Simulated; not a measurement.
# HoCl6Rb2, PBE +U: a self-consistent calculation at fixed positions

Program: an electronic-structure code (development build), plane waves with its own PAW datasets. The cell is a known structure type with other elements put in, then strained and with its atoms displaced. It was generated, and needn't be a real material.

## Input

Lengths are in Å, energies in eV and positions fractional. Keys for the starting density, mixing and convergence are left out.

```yaml
crystal:
  lattice:
    - [7.719197, -0.010482, -0.012304]
    - [-3.868676, 6.681494, 0.019011]
    - [-0.009758, 0.011775, 6.09689]
  atoms:
    - { symbol: Ho, position: [0.975064, 0.006488, 0.998199] }
    - { symbol: Cl, position: [0.187867, 0.832562, 0.277441] }
    - { symbol: Cl, position: [0.197725, 0.36478, 0.236705] }
    - { symbol: Cl, position: [0.670565, 0.824816, 0.219679] }
    - { symbol: Cl, position: [0.856959, 0.2178, 0.749783] }
    - { symbol: Cl, position: [0.329235, 0.177033, 0.743259] }
    - { symbol: Cl, position: [0.855427, 0.668392, 0.760277] }
    - { symbol: Rb, position: [0.35231, 0.656325, 0.742788] }
    - { symbol: Rb, position: [0.678434, 0.319067, 0.244897] }
kpoints:
  mp_grid: { grid: [3, 3, 3], shift: [0.5, 0.0, 0.0] }
magnetization:
  spin_polarized: false
scf:
  occupations: { method: methfessel_paxton, width: 0.2654 }
hamiltonian:
  pseudopotentials: { kind: paw }
  xc: pbe
  hubbard:
    projectors: atomic
    sites: [{ species: Ho, l: f, u: 7.69, j: 0.73 }]
basis:
  ecutwfc: 420
```

## Result

- Free energy: -24341.0864 eV per cell, -2704.5652 eV per atom (its zero depends on the PAW datasets)
- Energy extrapolated to zero smearing: -24341.0835 eV per cell
- Valence electrons: 81
- k-points at the start of the run: 14
- Spin: not polarised

Electrons near each atom are the smooth valence density's integral over a sphere (radii in Å: Ho 1.40, Cl 1.28, Rb 1.40). The spheres may overlap, only waves up to 11 Å⁻¹ are summed, and the values aren't ionic charges.

| Atom | Electrons |
|---|---|
| Ho 1 | 18.68 |
| Cl 2 | 6.06 |
| Cl 3 | 6.13 |
| Cl 4 | 6.24 |
| Cl 5 | 6.18 |
| Cl 6 | 6.10 |
| Cl 7 | 6.14 |
| Rb 8 | 7.42 |
| Rb 9 | 7.42 |

Eigenvalues of the Hubbard occupation matrices (for one spin):

- Ho 1 4f: 0.03 0.06 1.00 1.00 1.00 1.00 1.00

Long-wave Fourier components of the smooth valence density, as its integral over the cell times exp(-iG·r), in electrons:

| h k l | d, Å | Re | Im |
|---|---|---|---|
| 1 -1 0 | 6.691 | 15.9 | 4.47 |
| 0 1 0 | 6.676 | 14.1 | -1.31 |
| 1 0 0 | 6.675 | 16.9 | 1.76 |
| 0 0 1 | 6.097 | 18.8 | 0.45 |
| 1 -1 -1 | 4.517 | 18.1 | 3.28 |
| 0 1 1 | 4.511 | 15.9 | -2.06 |
| 1 0 -1 | 4.503 | 14.5 | 2.74 |
| 1 0 1 | 4.500 | 17.4 | 6.74 |
| 1 -1 1 | 4.496 | 16.8 | 5.94 |
| 0 1 -1 | 4.493 | 16.0 | 0.47 |
| 1 -2 0 | 3.860 | 16.7 | -0.87 |
| 2 -1 0 | 3.860 | 15.5 | 1.49 |
| 1 1 0 | 3.851 | 16.5 | 1.45 |
| 2 -2 0 | 3.345 | -0.77 | 7.72 |

This state isn't known to be the ground state.
